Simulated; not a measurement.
# PbVF3, PBEsol +U: a self-consistent calculation at fixed positions

Program: an electronic-structure code (development build), plane waves with its own PAW datasets. The cell is a known structure type with other elements put in, then strained and with its atoms displaced. It was generated, and needn't be a real material.

## Input

Lengths are in Å, energies in eV and positions fractional. Keys for the starting density, mixing and convergence are left out.

```yaml
crystal:
  lattice:
    - [3.931856, -0.0189, 0.034597]
    - [-0.0189, 3.914101, -0.052148]
    - [0.042298, -0.063756, 4.700153]
  atoms:
    - { symbol: Pb, position: [0.010504, 0.994068, 0.004873] }
    - { symbol: V, position: [0.526788, 0.494443, 0.569508] }
    - { symbol: F, position: [0.508889, 0.484814, 0.198547] }
    - { symbol: F, position: [0.499142, 0.001062, 0.698154] }
    - { symbol: F, position: [0.96646, 0.503809, 0.687548] }
kpoints:
  mp_grid: { grid: [5, 5, 4], shift: [0.5, 0.5, 0.5] }
magnetization:
  spin_polarized: true
scf:
  occupations: { method: fermi_dirac, width: 0.0121 }
hamiltonian:
  pseudopotentials: { kind: paw }
  xc: pbesol
  hubbard:
    projectors: all-electron-ortho-atomic
    sites: [{ species: V, l: d, u: 5.5, j: 0.47 }]
    double_counting: amf
basis:
  ecutwfc: 420
```

## Result

- Free energy: -17044.0208 eV per cell, -3408.8042 eV per atom (its zero depends on the PAW datasets)
- Energy extrapolated to zero smearing: -17044.0203 eV per cell
- Valence electrons: 48
- k-points at the start of the run: 50
- Spin: collinear
- Total spin moment of the cell: about 0.7 μB

Electrons near each atom are the smooth valence density's integral over a sphere (radii in Å: Pb 1.40, V 1.40, F 0.96). The spheres may overlap, only waves up to 11 Å⁻¹ are summed, and the values aren't ionic charges. The spin moments are the program's own, from other spheres that don't overlap.

| Atom | Electrons | Spin moment, μB |
|---|---|---|
| Pb 1 | 11.89 | -0.03 |
| V 2 | 13.15 | 0.61 |
| F 3 | 6.77 | 0.04 |
| F 4 | 6.75 | 0.00 |
| F 5 | 6.79 | 0.02 |

Eigenvalues of the Hubbard occupation matrices (spin up; spin down):

- V 2 3d: 0.04 0.10 0.12 0.98 0.99; 0.06 0.06 0.12 0.14 0.99

Long-wave Fourier components of the smooth valence density, as its integral over the cell times exp(-iG·r), in electrons:

| h k l | d, Å | Re | Im |
|---|---|---|---|
| 0 0 1 | 4.698 | -1.60 | 9.86 |
| 1 0 0 | 3.931 | -6.46 | 2.60 |
| 0 1 0 | 3.913 | -6.44 | -0.47 |
| 0 1 -1 | 3.047 | 14.3 | -1.18 |
| 1 0 1 | 3.042 | 11.7 | -0.93 |
| 1 0 -1 | 2.989 | 14.2 | -3.33 |
| 0 1 1 | 2.968 | 13.1 | 1.84 |
| 1 -1 0 | 2.786 | 9.53 | -4.40 |
| 1 1 0 | 2.760 | 9.57 | -2.01 |
| 1 -1 1 | 2.430 | 5.17 | -9.54 |
| 1 1 -1 | 2.387 | 2.73 | 11.5 |
| 1 1 1 | 2.373 | 5.39 | -9.28 |
| 1 -1 -1 | 2.364 | 3.11 | 11.3 |
| 0 0 2 | 2.349 | -0.74 | -14.6 |

This state isn't known to be the ground state.
